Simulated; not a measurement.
# O6Se2Ag6N2, a composed functional: a self-consistent calculation at fixed positions

Program: an electronic-structure code (development build), plane waves with its own PAW datasets. The cell is disordered. It was generated, and needn't be a real material.

## Input

Lengths are in Å, energies in eV and positions fractional. Keys for the starting density, mixing and convergence are left out.

```yaml
crystal:
  lattice:
    - [6.047203, 0.001956, -1.818444]
    - [-0.085768, 7.396191, 0.840499]
    - [-1.017319, 1.033092, 6.074118]
  atoms:
    - { symbol: O, position: [0.192559, 0.100234, 0.699648] }
    - { symbol: O, position: [0.118441, 0.158123, 0.070976] }
    - { symbol: O, position: [0.947206, 0.901395, 0.38562] }
    - { symbol: O, position: [0.008385, 0.483359, 0.978657] }
    - { symbol: O, position: [0.334134, 0.6476, 0.551835] }
    - { symbol: O, position: [0.31866, 0.750569, 0.793867] }
    - { symbol: Se, position: [0.82447, 0.238686, 0.671527] }
    - { symbol: Se, position: [0.646495, 0.965799, 0.987041] }
    - { symbol: Ag, position: [0.713798, 0.597158, 0.310696] }
    - { symbol: Ag, position: [0.420387, 0.973462, 0.479871] }
    - { symbol: Ag, position: [0.848755, 0.247382, 0.224419] }
    - { symbol: Ag, position: [0.338307, 0.376455, 0.411614] }
    - { symbol: Ag, position: [0.171758, 0.774253, 0.092682] }
    - { symbol: Ag, position: [0.336848, 0.393098, 0.902676] }
    - { symbol: "N", position: [0.689694, 0.575035, 0.90554] }
    - { symbol: "N", position: [0.805861, 0.779884, 0.709589] }
kpoints:
  mp_grid: { grid: [3, 3, 4], shift: [0.5, 0.0, 0.5] }
magnetization:
  spin_polarized: false
scf:
  occupations: { method: fermi_dirac }
  lower_state_search: "off"
hamiltonian:
  pseudopotentials: { kind: paw }
  xc: { exchange: r2scan, correlation: pbe }
basis:
  ecutwfc: 500
```

## Result

- Free energy: -60723.2097 eV per cell, -3795.2006 eV per atom (its zero depends on the PAW datasets)
- Energy extrapolated to zero smearing: -60723.0093 eV per cell
- Valence electrons: 192
- k-points at the start of the run: 18
- Spin: not polarised

Electrons near each atom are the smooth valence density's integral over a sphere (radii in Å: O 0.95, Se 1.40, Ag 1.40, N 1.02). The spheres may overlap, only waves up to 11 Å⁻¹ are summed, and the values aren't ionic charges.

| Atom | Electrons |
|---|---|
| O 1 | 5.31 |
| O 2 | 5.40 |
| O 3 | 5.30 |
| O 4 | 5.36 |
| O 5 | 5.36 |
| O 6 | 5.31 |
| Se 7 | 14.65 |
| Se 8 | 14.59 |
| Ag 9 | 17.79 |
| Ag 10 | 17.79 |
| Ag 11 | 17.84 |
| Ag 12 | 17.86 |
| Ag 13 | 17.75 |
| Ag 14 | 17.80 |
| N 15 | 4.22 |
| N 16 | 4.18 |

Long-wave Fourier components of the smooth valence density, as its integral over the cell times exp(-iG·r), in electrons:

| h k l | d, Å | Re | Im |
|---|---|---|---|
| 0 1 0 | 7.127 | -4.76 | -10.4 |
| 1 0 0 | 5.660 | -8.76 | -6.65 |
| 0 0 1 | 5.385 | 3.98 | -14.8 |
| 1 0 -1 | 5.219 | 4.92 | 8.36 |
| 0 1 1 | 5.046 | 0.54 | 13.5 |
| 1 -1 -1 | 4.667 | 6.95 | 11.8 |
| 1 1 0 | 4.638 | 7.95 | -3.47 |
| 1 -1 0 | 4.251 | -5.19 | 13.1 |
| 1 1 -1 | 3.866 | 12.2 | 19.7 |
| 0 1 -1 | 3.805 | -8.08 | 0.60 |
| 0 2 0 | 3.563 | -8.44 | 16.4 |
| 0 2 1 | 3.462 | -7.79 | 7.32 |
| 1 -2 -1 | 3.253 | 1.43 | 5.76 |
| 1 0 1 | 3.250 | 24.9 | -8.12 |

This state isn't known to be the ground state.
